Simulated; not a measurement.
# Co2, PBE: a self-consistent calculation at fixed positions

Program: an electronic-structure code (development build), plane waves with its own PAW datasets. The system is an isolated atom, molecule or cluster in a periodic box.

## Input

Lengths are in Å, energies in eV and positions fractional. Keys for the starting density, mixing and convergence are left out.

```yaml
crystal:
  lattice:
    - [8.464564, 0.0, 0.0]
    - [0.0, 9.898346, 0.0]
    - [0.0, 0.0, 12.200113]
  atoms:
    - { symbol: Co, position: [0.660252, 0.436342, 0.619556] }
    - { symbol: Co, position: [0.794547, 0.560495, 0.872902] }
kpoints:
  mp_grid: { grid: [1, 1, 1], shift: [0.0, 0.0, 0.0] }
magnetization:
  spin_polarized: false
scf:
  occupations: { method: fermi_dirac }
  lower_state_search: "off"
hamiltonian:
  pseudopotentials: { kind: paw }
  xc: pbe
basis:
  ecutwfc: 420
```

## Result

- Free energy: -10240.5257 eV per cell, -5120.2628 eV per atom (its zero depends on the PAW datasets)
- Energy extrapolated to zero smearing: -10240.0319 eV per cell
- Valence electrons: 34
- k-points at the start of the run: 1
- Spin: not polarised

Electrons near each atom are the smooth valence density's integral over a sphere (radii in Å: Co 1.39). The spheres may overlap, only waves up to 11 Å⁻¹ are summed, and the values aren't ionic charges.

| Atom | Electrons |
|---|---|
| Co 1 | 15.75 |
| Co 2 | 15.75 |

Long-wave Fourier components of the smooth valence density, as its integral over the cell times exp(-iG·r), in electrons:

| h k l | d, Å | Re | Im |
|---|---|---|---|
| 0 0 1 | 12.200 | -0.55 | 23.3 |
| 0 1 0 | 9.898 | -30.4 | -0.30 |
| 1 0 0 | 8.465 | -4.19 | 29.3 |
| 0 1 1 | 7.687 | 0.41 | -12.2 |
| 0 1 -1 | 7.687 | 0.41 | 29.5 |
| 1 0 1 | 6.955 | -11.0 | -1.84 |
| 1 0 -1 | 6.955 | 29.3 | 3.48 |
| 1 1 0 | 6.433 | 3.28 | -21.4 |
| 1 -1 0 | 6.433 | 4.12 | -31.0 |
| 0 0 2 | 6.100 | 0.40 | 0.02 |
| 1 1 1 | 5.691 | -0.88 | -0.16 |
| 1 1 -1 | 5.691 | -30.4 | -3.93 |
| 1 -1 1 | 5.691 | 20.6 | 3.24 |
| 1 -1 -1 | 5.691 | -22.1 | -2.41 |

This state isn't known to be the ground state.
